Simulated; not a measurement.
# SeRh, HSE06: a self-consistent calculation at fixed positions

Program: an electronic-structure code (development build), plane waves with its own PAW datasets. The cell is a known structure type with other elements put in, at an estimated volume. It was generated, and needn't be a real material.

## Input

Lengths are in Å, energies in eV and positions fractional. Keys for the starting density, mixing and convergence are left out.

```yaml
crystal:
  lattice:
    - [0.0, 2.838355, 2.838355]
    - [2.838355, 0.0, 2.838355]
    - [2.838355, 2.838355, 0.0]
  atoms:
    - { symbol: Se, position: [0.0, 0.0, 0.0] }
    - { symbol: Rh, position: [0.25, 0.25, 0.25] }
kpoints:
  mp_grid: { grid: [3, 3, 3], shift: [0, 0, 0] }
magnetization:
  spin_polarized: false
scf:
  occupations: { method: fermi_dirac }
hamiltonian:
  pseudopotentials: { kind: paw }
  xc: hse06
basis:
  ecutwfc: 420
```

## Result

The hybrid ran on the mesh above. Its free energy and density were then corrected to a 6×6×6 mesh, by adding the change that a PBE run showed between the two meshes.

- Free energy: -11875.3440 eV per cell, -5937.6720 eV per atom (its zero depends on the PAW datasets)
- Valence electrons: 33
- k-points at the start of the run: 4
- Spin: not polarised

Electrons near each atom are the smooth valence density's integral over a sphere (radii in Å: Se 1.40, Rh 1.40). The spheres may overlap, only waves up to 11 Å⁻¹ are summed, and the values aren't ionic charges.

| Atom | Electrons |
|---|---|
| Se 1 | 15.08 |
| Rh 2 | 16.28 |

Long-wave Fourier components of the smooth valence density, as its integral over the cell times exp(-iG·r), in electrons:

| h k l | d, Å | Re | Im |
|---|---|---|---|
| 0 1 0 | 3.277 | 11.4 | -11.5 |
| 1 0 0 | 3.277 | 11.4 | -11.5 |
| 0 0 1 | 3.277 | 11.4 | -11.5 |
| 1 1 1 | 3.277 | 11.4 | 11.5 |
| 0 1 1 | 2.838 | 0.20 | 0.00 |
| 1 0 1 | 2.838 | 0.20 | 0.00 |
| 1 1 0 | 2.838 | 0.20 | 0.00 |
| 0 1 -1 | 2.007 | 14.5 | 0.00 |
| 1 0 -1 | 2.007 | 14.5 | 0.00 |
| 1 1 2 | 2.007 | 14.5 | 0.00 |
| 1 2 1 | 2.007 | 14.5 | 0.00 |
| 1 -1 0 | 2.007 | 14.5 | 0.00 |
| 2 1 1 | 2.007 | 14.5 | 0.00 |
| 0 2 1 | 1.712 | 6.54 | 5.07 |

This state isn't known to be the ground state.
